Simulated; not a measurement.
# Eu4Ag2Ge4, PBE: a self-consistent calculation at fixed positions

Program: an electronic-structure code (development build), plane waves with its own PAW datasets. The cell is a known structure type with other elements put in, at an estimated volume. It was generated, and needn't be a real material.

## Input

Lengths are in Å, energies in eV and positions fractional. Keys for the starting density, mixing and convergence are left out.

```yaml
crystal:
  lattice:
    - [4.23068828, 0.0, 0.0]
    - [2.11534414, -8.06349361, 0.0]
    - [0.0, 0.0, -7.39340086]
  atoms:
    - { symbol: Eu, position: [0.70535, 0.5893, 0.53265], spin: 7.0 }
    - { symbol: Eu, position: [0.29465, 0.4107, 0.03265], spin: -7.0 }
    - { symbol: Eu, position: [0.53542, 0.92916, 0.20223], spin: 7.0 }
    - { symbol: Eu, position: [0.46458, 0.07084, 0.70223], spin: -7.0 }
    - { symbol: Ag, position: [0.90593, 0.18814, 0.35003], spin: 0.0 }
    - { symbol: Ag, position: [0.09407, 0.81186, 0.85003], spin: 0.0 }
    - { symbol: Ge, position: [0.93936, 0.12128, 0.9999], spin: 0.0 }
    - { symbol: Ge, position: [0.06064, 0.87872, 0.4999], spin: 0.0 }
    - { symbol: Ge, position: [0.66727, 0.66546, 0.9285], spin: 0.0 }
    - { symbol: Ge, position: [0.33273, 0.33454, 0.4285], spin: 0.0 }
kpoints:
  mp_grid: { grid: [5, 3, 3], shift: [0.0, 0.0, 0.5] }
magnetization:
  spin_polarized: true
scf:
  occupations: { method: gaussian, width: 0.2166 }
hamiltonian:
  pseudopotentials: { kind: paw }
  xc: pbe
basis:
  ecutwfc: 420
```

## Result

- Free energy: -67431.0373 eV per cell, -6743.1037 eV per atom (its zero depends on the PAW datasets)
- Energy extrapolated to zero smearing: -67430.8707 eV per cell
- Valence electrons: 162
- k-points at the start of the run: 23
- Spin: collinear
- Total spin moment of the cell: about 0.0 μB

Electrons near each atom are the smooth valence density's integral over a sphere (radii in Å: Eu 1.40, Ag 1.40, Ge 1.40). The spheres may overlap, only waves up to 11 Å⁻¹ are summed, and the values aren't ionic charges. The spin moments are the program's own, from other spheres that don't overlap.

| Atom | Electrons | Spin moment, μB |
|---|---|---|
| Eu 1 | 14.78 | 6.66 |
| Eu 2 | 14.78 | -6.66 |
| Eu 3 | 14.84 | 6.59 |
| Eu 4 | 14.84 | -6.59 |
| Ag 5 | 18.28 | 0.01 |
| Ag 6 | 18.28 | -0.01 |
| Ge 7 | 13.01 | 0.02 |
| Ge 8 | 13.01 | -0.02 |
| Ge 9 | 13.07 | 0.01 |
| Ge 10 | 13.07 | -0.01 |

Long-wave Fourier components of the smooth valence density, as its integral over the cell times exp(-iG·r), in electrons:

| h k l | d, Å | Re | Im |
|---|---|---|---|
| 0 1 0 | 8.063 | 21.0 | 0.00 |
| 0 1 1 | 5.449 | -25.7 | 9.28 |
| 0 1 -1 | 5.449 | 25.7 | 9.28 |
| 1 0 0 | 4.092 | 4.43 | 0.00 |
| 1 1 0 | 4.092 | 4.43 | 0.00 |
| 0 2 0 | 4.032 | -5.64 | 0.00 |
| 0 0 2 | 3.697 | 28.4 | 22.3 |
| 1 0 1 | 3.580 | 4.93 | -4.10 |
| 1 0 -1 | 3.580 | -4.93 | -4.10 |
| 1 1 1 | 3.580 | -4.93 | 4.10 |
| 1 1 -1 | 3.580 | 4.93 | 4.10 |
| 0 2 1 | 3.540 | 12.6 | -1.90 |
| 0 2 -1 | 3.540 | -12.6 | -1.90 |
| 0 1 2 | 3.360 | -27.0 | -2.05 |

This state isn't known to be the ground state.
